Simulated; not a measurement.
# Sm2Te2, PBE +U: a self-consistent calculation at fixed positions

Program: an electronic-structure code (development build), plane waves with its own PAW datasets. The cell is a known structure type with other elements put in, at an estimated volume. It was generated, and needn't be a real material.

## Input

Lengths are in Å, energies in eV and positions fractional. Keys for the starting density, mixing and convergence are left out.

```yaml
crystal:
  lattice:
    - [6.77284577, 3.38642289, 3.38642289]
    - [3.38642289, 6.77284577, 3.38642289]
    - [3.38642289, 3.38642289, 6.77284577]
  atoms:
    - { symbol: Sm, position: [0.0, 0.0, 0.0], spin: 6.0 }
    - { symbol: Sm, position: [0.5, 0.5, 0.5], spin: -6.0 }
    - { symbol: Te, position: [0.25, 0.25, 0.25] }
    - { symbol: Te, position: [0.75, 0.75, 0.75] }
kpoints:
  mp_grid: { grid: [5, 5, 5], shift: [0.0, 0.0, 0.0] }
magnetization:
  spin_polarized: true
scf:
  occupations: { method: fermi_dirac }
hamiltonian:
  pseudopotentials: { kind: paw }
  xc: pbe
  hubbard:
    projectors: all-electron-ortho-atomic
    sites: [{ species: Sm, l: f, u_eff: 4.04 }]
basis:
  ecutwfc: 420
```

## Result

- Free energy: -30454.8999 eV per cell, -7613.7250 eV per atom (its zero depends on the PAW datasets)
- Energy extrapolated to zero smearing: -30454.8974 eV per cell
- Valence electrons: 64
- k-points at the start of the run: 63 (the crystal's symmetry wasn't imposed)
- Spin: collinear
- Total spin moment of the cell: about 0.0 μB

Electrons near each atom are the smooth valence density's integral over a sphere (radii in Å: Sm 1.40, Te 1.40). The spheres may overlap, only waves up to 11 Å⁻¹ are summed, and the values aren't ionic charges. The spin moments are the program's own, from other spheres that don't overlap.

| Atom | Electrons | Spin moment, μB |
|---|---|---|
| Sm 1 | 13.74 | 5.94 |
| Sm 2 | 13.74 | -5.94 |
| Te 3 | 14.19 | 0.00 |
| Te 4 | 14.19 | 0.00 |

Long-wave Fourier components of the smooth valence density, as its integral over the cell times exp(-iG·r), in electrons:

| h k l | d, Å | Re | Im |
|---|---|---|---|
| 2 2 2 | 3.910 | -1.38 | 0.00 |
| 0 1 1 | 3.910 | -1.38 | 0.00 |
| 1 0 1 | 3.910 | -1.38 | 0.00 |
| 1 1 0 | 3.910 | -1.38 | 0.00 |
| 1 2 1 | 3.386 | 40.4 | 0.00 |
| 1 1 2 | 3.386 | 40.4 | 0.00 |
| 2 1 1 | 3.386 | 40.4 | 0.00 |
| 2 3 3 | 2.395 | 28.8 | 0.00 |
| 3 2 3 | 2.395 | 28.8 | 0.00 |
| 3 3 2 | 2.395 | 28.8 | 0.00 |
| 1 -1 0 | 2.395 | 28.8 | 0.00 |
| 0 1 -1 | 2.395 | 28.8 | 0.00 |
| 1 0 -1 | 2.395 | 28.8 | 0.00 |
| 0 2 1 | 2.290 | 0.02 | 0.00 |

This state isn't known to be the ground state. An open f shell has many self-consistent states, and a run often ends in a higher one.
